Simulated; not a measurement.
# O8Mg2Na4Si2, a composed functional: a self-consistent calculation at fixed positions

Program: an electronic-structure code (development build), plane waves with its own PAW datasets. The cell is strained, with displaced atoms. It was generated, and needn't be a real material.

## Input

Lengths are in Å, energies in eV and positions fractional. Keys for the starting density, mixing and convergence are left out.

```yaml
crystal:
  lattice:
    - [6.869477, 0.020431, -0.038306]
    - [0.015972, 5.362629, 0.011192]
    - [-0.02603, 0.010742, 5.145439]
  atoms:
    - { symbol: O, position: [0.713901, 0.599009, 0.438329] }
    - { symbol: O, position: [0.222435, 0.404823, 0.92889] }
    - { symbol: O, position: [0.277614, 0.709085, 0.307419] }
    - { symbol: O, position: [0.781873, 0.27793, 0.811763] }
    - { symbol: Mg, position: [0.002033, 0.189562, 0.003135] }
    - { symbol: Mg, position: [0.501719, 0.818038, 0.491804] }
    - { symbol: O, position: [0.934445, 0.20777, 0.363364] }
    - { symbol: O, position: [0.437494, 0.789942, 0.861729] }
    - { symbol: O, position: [0.550263, 0.155982, 0.426059] }
    - { symbol: O, position: [0.057611, 0.842968, 0.929813] }
    - { symbol: Na, position: [0.502432, 0.193333, 0.981735] }
    - { symbol: Na, position: [0.996538, 0.811197, 0.481398] }
    - { symbol: Na, position: [0.74886, 0.667385, 0.991968] }
    - { symbol: Na, position: [0.241098, 0.333632, 0.483744] }
    - { symbol: Si, position: [0.242138, 0.675512, 0.004667] }
    - { symbol: Si, position: [0.74768, 0.30597, 0.50235] }
kpoints:
  mp_grid: { grid: [3, 4, 4], shift: [0.5, 0.0, 0.0] }
magnetization:
  spin_polarized: false
scf:
  occupations: { method: fermi_dirac, width: 0.0828 }
  lower_state_search: "off"
hamiltonian:
  pseudopotentials: { kind: paw }
  xc: { exchange: r2scan, correlation: pbe }
basis:
  ecutwfc: 500
```

## Result

- Free energy: -15655.9235 eV per cell, -978.4952 eV per atom (its zero depends on the PAW datasets)
- Energy extrapolated to zero smearing: -15655.9235 eV per cell
- Valence electrons: 112
- k-points at the start of the run: 26
- Spin: not polarised

Electrons near each atom are the smooth valence density's integral over a sphere (radii in Å: O 0.95, Mg 1.40, Na 1.40, Si 1.40). The spheres may overlap, only waves up to 11 Å⁻¹ are summed, and the values aren't ionic charges.

| Atom | Electrons |
|---|---|
| O 1 | 5.94 |
| O 2 | 6.01 |
| O 3 | 5.98 |
| O 4 | 5.96 |
| Mg 5 | 10.19 |
| Mg 6 | 10.25 |
| O 7 | 5.98 |
| O 8 | 5.90 |
| O 9 | 5.93 |
| O 10 | 5.94 |
| Na 11 | 8.55 |
| Na 12 | 8.53 |
| Na 13 | 8.43 |
| Na 14 | 8.47 |
| Si 15 | 8.23 |
| Si 16 | 7.79 |

Long-wave Fourier components of the smooth valence density, as the integral over the cell of the density times exp(-iG·r), in electrons:

| h k l | d, Å | Re | Im |
|---|---|---|---|
| 1 0 0 | 6.869 | 0.16 | 0.06 |
| 0 1 0 | 5.362 | 0.08 | -0.19 |
| 0 0 1 | 5.145 | 0.08 | -0.85 |
| 1 1 0 | 4.239 | 1.54 | -4.66 |
| 1 -1 0 | 4.215 | -1.73 | 6.26 |
| 1 0 -1 | 4.139 | 8.23 | 1.22 |
| 1 0 1 | 4.097 | 4.13 | -2.52 |
| 0 1 1 | 3.720 | 0.81 | -7.27 |
| 0 1 -1 | 3.705 | -1.84 | -7.26 |
| 2 0 0 | 3.435 | 8.80 | -0.54 |
| 1 1 -1 | 3.277 | 2.36 | -0.78 |
| 1 -1 -1 | 3.276 | 0.89 | -1.06 |
| 1 1 1 | 3.267 | 3.59 | -2.35 |
| 1 -1 1 | 3.245 | 3.06 | -3.46 |

This state isn't known to be the ground state.
